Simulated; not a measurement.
# P8S2Cd2, PBE with spin-orbit coupling: a self-consistent calculation at fixed positions

Program: an electronic-structure code (development build), plane waves with its own PAW datasets. The cell is a known structure type with other elements put in, at an estimated volume. It was generated, and needn't be a real material.

## Input

Lengths are in Å, energies in eV and positions fractional. Keys for the starting density, mixing and convergence are left out.

```yaml
crystal:
  lattice:
    - [5.362897, 0.0, 0.0]
    - [0.0, 5.386754, 0.0]
    - [0.0, 0.0, 7.485591]
  atoms:
    - { symbol: P, position: [0.36, 0.6703, 0.0] }
    - { symbol: P, position: [0.64, 0.1703, 0.5] }
    - { symbol: S, position: [0.6657, 0.7306, 0.0] }
    - { symbol: S, position: [0.3343, 0.2306, 0.5] }
    - { symbol: P, position: [0.7009, 0.0421, 0.0] }
    - { symbol: P, position: [0.2991, 0.5421, 0.5] }
    - { symbol: Cd, position: [0.14161, 0.25, 0.0] }
    - { symbol: Cd, position: [0.85839, 0.75, 0.5] }
    - { symbol: P, position: [0.8052, 0.6013, 0.1798] }
    - { symbol: P, position: [0.8052, 0.6013, 0.8202] }
    - { symbol: P, position: [0.1948, 0.1013, 0.6798] }
    - { symbol: P, position: [0.1948, 0.1013, 0.3202] }
kpoints:
  mp_grid: { grid: [4, 4, 3], shift: [0.5, 0.5, 0.5] }
magnetization:
  noncollinear: true
  spin_orbit: true
scf:
  occupations: { method: fermi_dirac }
hamiltonian:
  pseudopotentials: { kind: paw_fr }
  xc: pbe
basis:
  ecutwfc: 420
```

## Result

- Free energy: -24332.8000 eV per cell, -2027.7333 eV per atom (its zero depends on the PAW datasets)
- Energy extrapolated to zero smearing: -24332.7247 eV per cell
- Valence electrons: 92
- k-points at the start of the run: 8
- Spin: spinor wavefunctions, with every site's spin moment under 0.01 μB

Electrons near each atom are the smooth valence density's integral over a sphere (radii in Å: P 1.39, S 1.32, Cd 1.40). The spheres may overlap, only waves up to 11 Å⁻¹ are summed, and the values aren't ionic charges.

| Atom | Electrons |
|---|---|
| P 1 | 5.38 |
| P 2 | 5.38 |
| S 3 | 8.45 |
| S 4 | 8.45 |
| P 5 | 5.32 |
| P 6 | 5.32 |
| Cd 7 | 18.85 |
| Cd 8 | 18.85 |
| P 9 | 5.35 |
| P 10 | 5.35 |
| P 11 | 5.35 |
| P 12 | 5.35 |

Long-wave Fourier components of the smooth valence density, as its integral over the cell times exp(-iG·r), in electrons:

| h k l | d, Å | Re | Im |
|---|---|---|---|
| 1 0 0 | 5.363 | 15.2 | 0.00 |
| 0 1 1 | 4.372 | -2.22 | -17.5 |
| 0 1 -1 | 4.372 | -2.22 | -17.5 |
| 1 0 1 | 4.359 | 0.00 | -12.1 |
| 1 0 -1 | 4.359 | 0.00 | -12.1 |
| 1 1 0 | 3.800 | -31.0 | -1.87 |
| 1 -1 0 | 3.800 | 31.0 | -1.87 |
| 0 0 2 | 3.743 | 41.3 | 0.00 |
| 1 1 1 | 3.389 | -0.60 | -22.8 |
| 1 1 -1 | 3.389 | -0.60 | -22.8 |
| 1 -1 1 | 3.389 | -0.60 | 22.8 |
| 1 -1 -1 | 3.389 | -0.60 | 22.8 |
| 1 0 2 | 3.069 | 9.28 | 0.00 |
| 1 0 -2 | 3.069 | 9.28 | 0.00 |

This state isn't known to be the ground state.
